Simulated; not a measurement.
# F4Fe4O4H4, PBE: a self-consistent calculation at fixed positions

Program: an electronic-structure code (development build), plane waves with its own PAW datasets. The cell is a known structure type with other elements put in, at an estimated volume. It was generated, and needn't be a real material.

## Input

Lengths are in Å, energies in eV and positions fractional. Keys for the starting density, mixing and convergence are left out.

```yaml
crystal:
  lattice:
    - [5.24788242, 0.0, 0.0]
    - [0.0, 6.31211121, 0.0]
    - [-1.95462559, 0.0, 4.6272545]
  atoms:
    - { symbol: F, position: [0.3721, 0.38357, 0.7381] }
    - { symbol: F, position: [0.1279, 0.88357, 0.2619] }
    - { symbol: F, position: [0.6279, 0.61643, 0.2619] }
    - { symbol: F, position: [0.8721, 0.11643, 0.7381] }
    - { symbol: Fe, position: [0.25725, 0.1225, 0.99112] }
    - { symbol: Fe, position: [0.24275, 0.6225, 0.00888] }
    - { symbol: Fe, position: [0.74275, 0.8775, 0.00888] }
    - { symbol: Fe, position: [0.75725, 0.3775, 0.99112] }
    - { symbol: O, position: [0.1611, 0.36452, 0.1783] }
    - { symbol: O, position: [0.3389, 0.86452, 0.8217] }
    - { symbol: O, position: [0.8389, 0.63548, 0.8217] }
    - { symbol: O, position: [0.6611, 0.13548, 0.1783] }
    - { symbol: H, position: [0.208722, 0.370302, 0.383113] }
    - { symbol: H, position: [0.291278, 0.870302, 0.616887] }
    - { symbol: H, position: [0.791278, 0.629698, 0.616887] }
    - { symbol: H, position: [0.708722, 0.129698, 0.383113] }
  symmetry: { detect: false, time_reversal: true }
kpoints:
  mp_grid: { grid: [4, 3, 4], shift: [0.5, 0.0, 0.0] }
magnetization:
  spin_polarized: true
scf:
  occupations: { method: fermi_dirac }
  lower_state_search: "off"
hamiltonian:
  pseudopotentials: { kind: paw }
  xc: pbe
basis:
  ecutwfc: 420
```

## Result

- Free energy: -23487.0222 eV per cell, -1467.9389 eV per atom (its zero depends on the PAW datasets)
- Energy extrapolated to zero smearing: -23486.8196 eV per cell
- Valence electrons: 120
- k-points at the start of the run: 24
- Spin: collinear
- Total spin moment of the cell: about 0.0 μB

Electrons near each atom are the smooth valence density's integral over a sphere (radii in Å: F 0.96, Fe 1.40, O 0.95, H 0.66). The spheres may overlap, only waves up to 11 Å⁻¹ are summed, and the values aren't ionic charges. The spin moments are the program's own, from other spheres that don't overlap.

| Atom | Electrons | Spin moment, μB |
|---|---|---|
| F 1 | 6.74 | 0.05 |
| F 2 | 6.74 | -0.05 |
| F 3 | 6.74 | 0.05 |
| F 4 | 6.74 | -0.05 |
| Fe 5 | 15.98 | -3.09 |
| Fe 6 | 15.98 | 3.09 |
| Fe 7 | 15.98 | -3.09 |
| Fe 8 | 15.98 | 3.09 |
| O 9 | 5.98 | 0.02 |
| O 10 | 5.98 | -0.02 |
| O 11 | 5.98 | 0.02 |
| O 12 | 5.98 | -0.02 |
| H 13 | 1.08 | 0.00 |
| H 14 | 1.08 | 0.00 |
| H 15 | 1.08 | 0.00 |
| H 16 | 1.08 | 0.00 |

Long-wave Fourier components of the smooth valence density, as its integral over the cell times exp(-iG·r), in electrons:

| h k l | d, Å | Re | Im |
|---|---|---|---|
| 0 0 1 | 4.627 | 59.3 | 0.00 |
| 1 1 0 | 3.838 | 3.34 | 0.00 |
| 1 -1 0 | 3.838 | 3.34 | 0.00 |
| 0 1 1 | 3.732 | 3.06 | 0.00 |
| 0 1 -1 | 3.732 | -3.06 | 0.00 |
| 1 1 -1 | 3.540 | -5.56 | 0.00 |
| 1 -1 -1 | 3.540 | -5.56 | 0.00 |
| 0 2 0 | 3.156 | 1.33 | 0.00 |
| 1 2 0 | 2.643 | -12.1 | 0.00 |
| 1 -2 0 | 2.643 | 12.1 | 0.00 |
| 0 2 1 | 2.607 | 0.31 | 0.00 |
| 0 2 -1 | 2.607 | 0.31 | 0.00 |
| 2 0 -1 | 2.597 | -9.50 | 0.00 |
| 1 1 1 | 2.587 | -4.54 | 0.00 |

This state isn't known to be the ground state.
